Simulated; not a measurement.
# Bi2Se3, PBE: a self-consistent calculation at fixed positions

Program: an electronic-structure code (development build), plane waves with its own PAW datasets. The cell is a known structure type with other elements put in, then strained and with its atoms displaced. It was generated, and needn't be a real material.

## Input

Lengths are in Å, energies in eV and positions fractional. Keys for the starting density, mixing and convergence are left out.

```yaml
crystal:
  lattice:
    - [4.110383, 0.008041, -0.004059]
    - [-2.048228, 3.592653, -0.015372]
    - [-2.062295, 1.148217, 9.567412]
  atoms:
    - { symbol: Bi, position: [0.441459, 0.661618, 0.154429] }
    - { symbol: Bi, position: [0.596936, 0.433999, 0.808634] }
    - { symbol: Se, position: [0.152461, 0.757604, 0.641271] }
    - { symbol: Se, position: [0.732324, 0.22702, 0.341769] }
    - { symbol: Se, position: [0.059492, 0.071124, 0.996187] }
kpoints:
  mp_grid: { grid: [5, 5, 2], shift: [0.5, 0.0, 0.5] }
magnetization:
  spin_polarized: false
scf:
  occupations: { method: fermi_dirac }
  lower_state_search: "off"
hamiltonian:
  pseudopotentials: { kind: paw }
  xc: pbe
basis:
  ecutwfc: 420
```

## Result

- Free energy: -41201.1973 eV per cell, -8240.2395 eV per atom (its zero depends on the PAW datasets)
- Energy extrapolated to zero smearing: -41201.1947 eV per cell
- Valence electrons: 78
- k-points at the start of the run: 25
- Spin: not polarised

Electrons near each atom are the smooth valence density's integral over a sphere (radii in Å: Bi 1.40, Se 1.40). The spheres may overlap, only waves up to 11 Å⁻¹ are summed, and the values aren't ionic charges.

| Atom | Electrons |
|---|---|
| Bi 1 | 12.72 |
| Bi 2 | 12.72 |
| Se 3 | 14.89 |
| Se 4 | 14.84 |
| Se 5 | 15.15 |

Long-wave Fourier components of the smooth valence density, as its integral over the cell times exp(-iG·r), in electrons:

| h k l | d, Å | Re | Im |
|---|---|---|---|
| 0 0 1 | 9.571 | 10.0 | 0.85 |
| 0 0 2 | 4.785 | -7.08 | -3.08 |
| 0 1 0 | 3.573 | -0.14 | -1.01 |
| 1 0 0 | 3.545 | 0.67 | -0.40 |
| 1 -1 -1 | 3.534 | 6.38 | 1.53 |
| 0 1 1 | 3.481 | -5.44 | -7.69 |
| 1 0 -1 | 3.474 | -9.95 | -11.3 |
| 1 -1 0 | 3.461 | -3.06 | -4.85 |
| 0 1 -1 | 3.228 | 12.8 | 1.12 |
| 1 0 1 | 3.192 | 10.0 | 2.04 |
| 0 0 3 | 3.190 | 16.9 | -1.43 |
| 1 -1 -2 | 3.187 | 8.68 | 3.98 |
| 1 0 -2 | 3.044 | 41.2 | -4.70 |
| 0 1 2 | 3.035 | 45.3 | -2.22 |

This state isn't known to be the ground state.
